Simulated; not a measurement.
# P2Li2Be2, BLYP: a self-consistent calculation at fixed positions

Program: an electronic-structure code (development build), plane waves with its own PAW datasets. The cell is a known structure type with other elements put in, then strained and with its atoms displaced. It was generated, and needn't be a real material.

## Input

Lengths are in Å, energies in eV and positions fractional. Keys for the starting density, mixing and convergence are left out.

```yaml
crystal:
  lattice:
    - [3.63746, 0.013671, -0.03658]
    - [0.013671, 3.641318, -0.055145]
    - [-0.06068, -0.091477, 5.95488]
  atoms:
    - { symbol: P, position: [0.972784, 0.533362, 0.755985] }
    - { symbol: P, position: [0.450691, 0.955208, 0.219364] }
    - { symbol: Li, position: [0.984557, 0.471563, 0.342509] }
    - { symbol: Li, position: [0.504643, 0.018263, 0.644134] }
    - { symbol: Be, position: [0.030118, 0.01747, 0.001598] }
    - { symbol: Be, position: [0.502853, 0.553035, 0.970144] }
kpoints:
  mp_grid: { grid: [5, 5, 3], shift: [0.0, 0.5, 0.0] }
magnetization:
  spin_polarized: false
scf:
  occupations: { method: fermi_dirac, width: 0.0966 }
  lower_state_search: "off"
hamiltonian:
  pseudopotentials: { kind: paw }
  xc: blyp
basis:
  ecutwfc: 420
```

## Result

- Free energy: -2118.5127 eV per cell, -353.0855 eV per atom (its zero depends on the PAW datasets)
- Energy extrapolated to zero smearing: -2118.5127 eV per cell
- Valence electrons: 20
- k-points at the start of the run: 38
- Spin: not polarised

Electrons near each atom are the smooth valence density's integral over a sphere (radii in Å: P 1.39, Li 1.40, Be 1.31). The spheres may overlap, only waves up to 11 Å⁻¹ are summed, and the values aren't ionic charges.

| Atom | Electrons |
|---|---|
| P 1 | 4.77 |
| P 2 | 4.83 |
| Li 3 | 2.81 |
| Li 4 | 2.81 |
| Be 5 | 2.17 |
| Be 6 | 2.22 |

Long-wave Fourier components of the smooth valence density, as the integral over the cell of the density times exp(-iG·r), in electrons:

| h k l | d, Å | Re | Im |
|---|---|---|---|
| 0 0 1 | 5.952 | 0.84 | 0.18 |
| 0 1 0 | 3.640 | 0.02 | 0.91 |
| 1 0 0 | 3.637 | 0.05 | -0.26 |
| 0 1 -1 | 3.148 | 0.25 | 1.74 |
| 1 0 -1 | 3.131 | 0.72 | -1.18 |
| 1 0 1 | 3.076 | -1.05 | 0.31 |
| 0 1 1 | 3.064 | 0.19 | -0.31 |
| 0 0 2 | 2.976 | -3.66 | -0.48 |
| 1 1 0 | 2.582 | -4.96 | -1.19 |
| 1 -1 0 | 2.564 | -5.09 | -0.43 |
| 1 1 -1 | 2.400 | 3.33 | -0.12 |
| 1 -1 1 | 2.361 | 2.69 | 0.20 |
| 1 -1 -1 | 2.348 | 1.64 | -0.13 |
| 0 1 -2 | 2.339 | 0.21 | 3.43 |

This state isn't known to be the ground state.
